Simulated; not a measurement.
# Ni4Dy4, PBE +U: a self-consistent calculation at fixed positions

Program: an electronic-structure code (development build), plane waves with its own PAW datasets. The cell matches entry 1524413 of the Crystallography Open Database, at 1.044 times its volume per atom.

## Input

Lengths are in Å, energies in eV and positions fractional. Keys for the starting density, mixing and convergence are left out.

```yaml
crystal:
  lattice:
    - [7.13235799, 0.0, 0.0]
    - [0.0, 4.23071591, 0.0]
    - [0.0, 0.0, 5.51920732]
  atoms:
    - { symbol: Ni, position: [0.037, 0.25, 0.615], spin: 2.0 }
    - { symbol: Ni, position: [0.463, 0.75, 0.115], spin: 2.0 }
    - { symbol: Ni, position: [0.537, 0.25, 0.885], spin: 2.0 }
    - { symbol: Ni, position: [0.963, 0.75, 0.385], spin: 2.0 }
    - { symbol: Dy, position: [0.181, 0.25, 0.128], spin: 5.0 }
    - { symbol: Dy, position: [0.319, 0.75, 0.628], spin: 5.0 }
    - { symbol: Dy, position: [0.681, 0.25, 0.372], spin: 5.0 }
    - { symbol: Dy, position: [0.819, 0.75, 0.872], spin: 5.0 }
kpoints:
  mp_grid: { grid: [3, 4, 3], shift: [0.5, 0.0, 0.5] }
magnetization:
  spin_polarized: true
scf:
  occupations: { method: fermi_dirac }
hamiltonian:
  pseudopotentials: { kind: paw }
  xc: pbe
  hubbard:
    projectors: all-electron-ortho-atomic
    sites:
      - { species: Dy, l: f, u_eff: 4.53 }
      - { species: Ni, l: d, u_eff: 2.18 }
basis:
  ecutwfc: 420
```

## Result

- Free energy: -65777.1860 eV per cell, -8222.1483 eV per atom (its zero depends on the PAW datasets)
- Energy extrapolated to zero smearing: -65777.0866 eV per cell
- Valence electrons: 152
- k-points at the start of the run: 19 (the crystal's symmetry wasn't imposed)
- Spin: collinear
- Total spin moment of the cell: about 20.7 μB

Electrons near each atom are the smooth valence density's integral over a sphere (radii in Å: Ni 1.38, Dy 1.40). The spheres may overlap, only waves up to 11 Å⁻¹ are summed, and the values aren't ionic charges. The spin moments are the program's own, from other spheres that don't overlap.

| Atom | Electrons | Spin moment, μB |
|---|---|---|
| Ni 1 | 17.67 | -0.06 |
| Ni 2 | 17.67 | -0.06 |
| Ni 3 | 17.67 | -0.06 |
| Ni 4 | 17.67 | -0.06 |
| Dy 5 | 17.69 | 5.05 |
| Dy 6 | 17.69 | 5.05 |
| Dy 7 | 17.69 | 5.05 |
| Dy 8 | 17.69 | 5.05 |

Long-wave Fourier components of the smooth valence density, as its integral over the cell times exp(-iG·r), in electrons:

| h k l | d, Å | Re | Im |
|---|---|---|---|
| 1 0 1 | 4.365 | -27.8 | 0.00 |
| 1 0 -1 | 4.365 | -27.8 | 0.00 |
| 2 0 0 | 3.566 | 16.6 | 0.00 |
| 0 1 1 | 3.358 | -0.66 | 0.00 |
| 0 1 -1 | 3.358 | 0.66 | 0.00 |
| 1 1 1 | 3.038 | -22.2 | 0.00 |
| 1 1 -1 | 3.038 | -22.2 | 0.00 |
| 1 -1 1 | 3.038 | 22.2 | 0.00 |
| 1 -1 -1 | 3.038 | 22.2 | 0.00 |
| 2 0 1 | 2.995 | -11.1 | 0.00 |
| 2 0 -1 | 2.995 | 11.1 | 0.00 |
| 0 0 2 | 2.760 | 4.60 | 0.00 |
| 2 1 0 | 2.727 | -58.7 | 0.00 |
| 2 -1 0 | 2.727 | 58.7 | 0.00 |

This state isn't known to be the ground state. An open f shell has many self-consistent states, and a run often ends in a higher one.
